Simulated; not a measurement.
# F12Ti2Rb4K2, PBE: a self-consistent calculation at fixed positions

Program: an electronic-structure code (development build), plane waves with its own PAW datasets. The cell is a slab in vacuum. It was generated, and needn't be a real material.

## Input

Lengths are in Å, energies in eV and positions fractional. Keys for the starting density, mixing and convergence are left out.

```yaml
crystal:
  lattice:
    - [6.411882, 0.0, 0.0]
    - [-0.010716, 6.449887, 0.0]
    - [0.0, 0.0, 22.6075075]
  atoms:
    - { symbol: F, position: [0.818872, 0.819897, 0.44992709] }
    - { symbol: F, position: [0.358295, 0.326911, 0.66092483] }
    - { symbol: F, position: [0.124727, 0.108319, 0.33907517] }
    - { symbol: F, position: [0.616218, 0.607113, 0.55143977] }
    - { symbol: F, position: [0.358488, 0.380613, 0.46400555] }
    - { symbol: F, position: [0.891612, 0.885577, 0.65806553] }
    - { symbol: F, position: [0.628243, 0.602222, 0.36682806] }
    - { symbol: F, position: [0.12875, 0.087643, 0.56461575] }
    - { symbol: F, position: [0.813429, 0.391178, 0.46025836] }
    - { symbol: F, position: [0.333811, 0.861523, 0.65524711] }
    - { symbol: F, position: [0.396785, 0.814804, 0.45718098] }
    - { symbol: F, position: [0.891373, 0.342083, 0.6566792] }
    - { symbol: Ti, position: [0.573676, 0.597726, 0.45912321] }
    - { symbol: Ti, position: [0.098911, 0.10249, 0.65564432] }
    - { symbol: Rb, position: [0.621204, 0.101535, 0.35892773] }
    - { symbol: Rb, position: [0.1186, 0.619322, 0.56258688] }
    - { symbol: Rb, position: [0.118967, 0.596234, 0.3621823] }
    - { symbol: Rb, position: [0.624462, 0.078749, 0.5648533] }
    - { symbol: K, position: [0.096764, 0.118963, 0.46052706] }
    - { symbol: K, position: [0.625728, 0.605326, 0.65796817] }
kpoints:
  mp_grid: { grid: [3, 3, 1], shift: [0.5, 0.5, 0.0] }
magnetization:
  spin_polarized: false
scf:
  occupations: { method: fermi_dirac }
hamiltonian:
  pseudopotentials: { kind: paw }
  xc: pbe
basis:
  ecutwfc: 420
efield:
  axis: 3
  dipole_correction: true
```

## Result

- Free energy: -30868.5447 eV per cell, -1543.4272 eV per atom (its zero depends on the PAW datasets)
- Energy extrapolated to zero smearing: -30868.2979 eV per cell
- Valence electrons: 162
- k-points at the start of the run: 5
- Spin: not polarised

Electrons near each atom are the smooth valence density's integral over a sphere (radii in Å: F 0.96, Ti 1.40, Rb 1.40, K 1.40). The spheres may overlap, only waves up to 11 Å⁻¹ are summed, and the values aren't ionic charges.

| Atom | Electrons |
|---|---|
| F 1 | 6.68 |
| F 2 | 6.66 |
| F 3 | 6.63 |
| F 4 | 6.69 |
| F 5 | 6.71 |
| F 6 | 6.71 |
| F 7 | 6.66 |
| F 8 | 6.69 |
| F 9 | 6.70 |
| F 10 | 6.67 |
| F 11 | 6.75 |
| F 12 | 6.69 |
| Ti 13 | 11.47 |
| Ti 14 | 10.92 |
| Rb 15 | 7.43 |
| Rb 16 | 7.44 |
| Rb 17 | 7.43 |
| Rb 18 | 7.44 |
| K 19 | 7.93 |
| K 20 | 7.93 |

Long-wave Fourier components of the smooth valence density, as the integral over the cell of the density times exp(-iG·r), in electrons:

| h k l | d, Å | Re | Im |
|---|---|---|---|
| 0 0 1 | 22.608 | -123 | 15.3 |
| 0 0 2 | 11.304 | 37.6 | -11.7 |
| 0 0 3 | 7.536 | 26.9 | -10.2 |
| 0 1 0 | 6.450 | -1.33 | 2.36 |
| 1 0 0 | 6.412 | -1.24 | 0.02 |
| 0 1 1 | 6.202 | 7.46 | 1.42 |
| 0 1 -1 | 6.202 | 0.97 | -10.4 |
| 1 0 1 | 6.169 | 8.14 | 3.87 |
| 1 0 -1 | 6.169 | 0.35 | -7.71 |
| 0 0 4 | 5.652 | -30.9 | 31.1 |
| 0 1 2 | 5.602 | -15.0 | -1.90 |
| 0 1 -2 | 5.602 | -4.50 | 18.0 |
| 1 0 2 | 5.577 | -16.5 | -3.57 |
| 1 0 -2 | 5.577 | -3.59 | 14.2 |

This state isn't known to be the ground state.
